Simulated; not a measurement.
# Na2Ge2Ru2, a composed functional: a self-consistent calculation at fixed positions

Program: an electronic-structure code (development build), plane waves with its own PAW datasets. The cell is a known structure type with other elements put in, then strained and with its atoms displaced. It was generated, and needn't be a real material.

## Input

Lengths are in Å, energies in eV and positions fractional. Keys for the starting density, mixing and convergence are left out.

```yaml
crystal:
  lattice:
    - [4.022789, 0.028611, 0.012025]
    - [0.028611, 4.056341, 0.044116]
    - [0.021448, 0.078687, 7.379098]
  atoms:
    - { symbol: Na, position: [0.267909, 0.237597, 0.630377] }
    - { symbol: Na, position: [0.761989, 0.758678, 0.371377] }
    - { symbol: Ge, position: [0.248347, 0.221044, 0.2289] }
    - { symbol: Ge, position: [0.795142, 0.747255, 0.786385] }
    - { symbol: Ru, position: [0.726542, 0.242532, 0.000949] }
    - { symbol: Ru, position: [0.234099, 0.736628, 0.986354] }
kpoints:
  mp_grid: { grid: [3, 3, 2], shift: [0, 0, 0] }
magnetization:
  spin_polarized: false
scf:
  occupations: { method: fermi_dirac }
hamiltonian:
  pseudopotentials: { kind: paw }
  xc:
    exchange: hjs_pbesol
    correlation: pbesol
    exx: { coeff: 0.242, omega: 0.278 }
basis:
  ecutwfc: 420
```

## Result

The hybrid ran on the mesh above. Its free energy and density were then corrected to a 5×5×3 mesh, by adding the change that a PBEsol run showed between the two meshes.

- Free energy: -23158.3141 eV per cell, -3859.7190 eV per atom (its zero depends on the PAW datasets)
- Valence electrons: 78
- k-points at the start of the run: 10
- Spin: not polarised

Electrons near each atom are the smooth valence density's integral over a sphere (radii in Å: Na 1.40, Ge 1.40, Ru 1.40). The spheres may overlap, only waves up to 11 Å⁻¹ are summed, and the values aren't ionic charges.

| Atom | Electrons |
|---|---|
| Na 1 | 8.34 |
| Na 2 | 8.32 |
| Ge 3 | 12.94 |
| Ge 4 | 13.19 |
| Ru 5 | 15.07 |
| Ru 6 | 15.11 |

Long-wave Fourier components of the smooth valence density, as its integral over the cell times exp(-iG·r), in electrons:

| h k l | d, Å | Re | Im |
|---|---|---|---|
| 0 0 1 | 7.378 | 22.4 | 1.00 |
| 0 1 0 | 4.055 | 2.39 | 0.16 |
| 1 0 0 | 4.022 | 2.43 | -0.50 |
| 0 0 2 | 3.689 | 1.49 | 3.75 |
| 0 1 1 | 3.587 | -12.3 | -1.15 |
| 1 0 1 | 3.540 | -8.71 | 2.70 |
| 1 0 -1 | 3.523 | 9.35 | -1.08 |
| 0 1 -1 | 3.522 | 10.4 | 2.92 |
| 1 1 0 | 2.876 | -13.3 | 5.28 |
| 1 -1 0 | 2.836 | 12.9 | -6.87 |
| 0 1 2 | 2.758 | -22.5 | -0.33 |
| 1 0 2 | 2.726 | -20.0 | 3.61 |
| 1 0 -2 | 2.711 | 14.4 | -1.35 |
| 0 1 -2 | 2.700 | 18.7 | 1.20 |

This state isn't known to be the ground state.
